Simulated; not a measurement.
# Zr2As2S8, r2SCAN: a self-consistent calculation at fixed positions

Program: an electronic-structure code (development build), plane waves with its own PAW datasets. The cell is a known structure type with other elements put in, at an estimated volume, with no exact symmetry. It was generated, and needn't be a real material.

## Input

Lengths are in Å, energies in eV and positions fractional. Keys for the starting density, mixing and convergence are left out.

```yaml
crystal:
  lattice:
    - [-4.01422227, 4.22545344, 3.82762859]
    - [4.07939577, -4.05708019, 3.71239288]
    - [4.01889591, 4.06175383, -3.6396185]
  atoms:
    - { symbol: Zr, position: [0.898339, 0.110239, 0.754478] }
    - { symbol: Zr, position: [0.128583, 0.88417, 0.238907] }
    - { symbol: As, position: [0.609576, 0.35815, 0.243506] }
    - { symbol: As, position: [0.355342, 0.59578, 0.701851] }
    - { symbol: S, position: [0.662359, 0.205244, 0.439721] }
    - { symbol: S, position: [0.177259, 0.235484, 0.555573] }
    - { symbol: S, position: [0.257796, 0.195998, 0.039311] }
    - { symbol: S, position: [0.187015, 0.632364, 0.921892] }
    - { symbol: S, position: [0.364305, 0.791639, 0.572387] }
    - { symbol: S, position: [0.801104, 0.374205, 0.063368] }
    - { symbol: S, position: [0.765765, 0.803398, 0.92591] }
    - { symbol: S, position: [0.839716, 0.764291, 0.474427] }
kpoints:
  mp_grid: { grid: [3, 3, 3], shift: [0.0, 0.0, 0.0] }
magnetization:
  spin_polarized: false
scf:
  occupations: { method: gaussian, width: 0.2097 }
  lower_state_search: "off"
hamiltonian:
  pseudopotentials: { kind: paw }
  xc: r2scan
basis:
  ecutwfc: 500
```

## Result

- Free energy: -25369.0210 eV per cell, -2114.0851 eV per atom (its zero depends on the PAW datasets)
- Energy extrapolated to zero smearing: -25368.9691 eV per cell
- Valence electrons: 102
- k-points at the start of the run: 14
- Spin: not polarised

Electrons near each atom are the smooth valence density's integral over a sphere (radii in Å: Zr 1.40, As 1.40, S 1.32). The spheres may overlap, only waves up to 11 Å⁻¹ are summed, and the values aren't ionic charges.

| Atom | Electrons |
|---|---|
| Zr 1 | 10.03 |
| Zr 2 | 9.81 |
| As 3 | 15.17 |
| As 4 | 15.38 |
| S 5 | 5.66 |
| S 6 | 5.72 |
| S 7 | 5.66 |
| S 8 | 5.50 |
| S 9 | 6.06 |
| S 10 | 5.58 |
| S 11 | 5.42 |
| S 12 | 5.51 |

Long-wave Fourier components of the smooth valence density, as its integral over the cell times exp(-iG·r), in electrons:

| h k l | d, Å | Re | Im |
|---|---|---|---|
| 0 0 1 | 5.791 | -2.75 | 2.08 |
| 1 -1 0 | 5.788 | 3.40 | -1.10 |
| 1 0 0 | 5.702 | -1.36 | -2.70 |
| 0 1 0 | 5.565 | -4.71 | -2.22 |
| 1 0 -1 | 5.468 | -5.03 | -1.42 |
| 0 1 -1 | 5.452 | 9.83 | -1.16 |
| 1 -1 1 | 4.141 | -41.8 | -2.08 |
| 1 -1 -1 | 4.049 | 41.4 | -8.72 |
| 1 1 -1 | 3.767 | -2.19 | 0.93 |
| 1 0 1 | 3.377 | 14.5 | 5.17 |
| 2 -1 0 | 3.353 | 16.5 | 1.35 |
| 0 1 1 | 3.323 | -11.5 | -3.59 |
| 2 -1 -1 | 3.280 | -12.1 | -0.05 |
| 1 -2 0 | 3.270 | 14.7 | -1.36 |

This state isn't known to be the ground state.
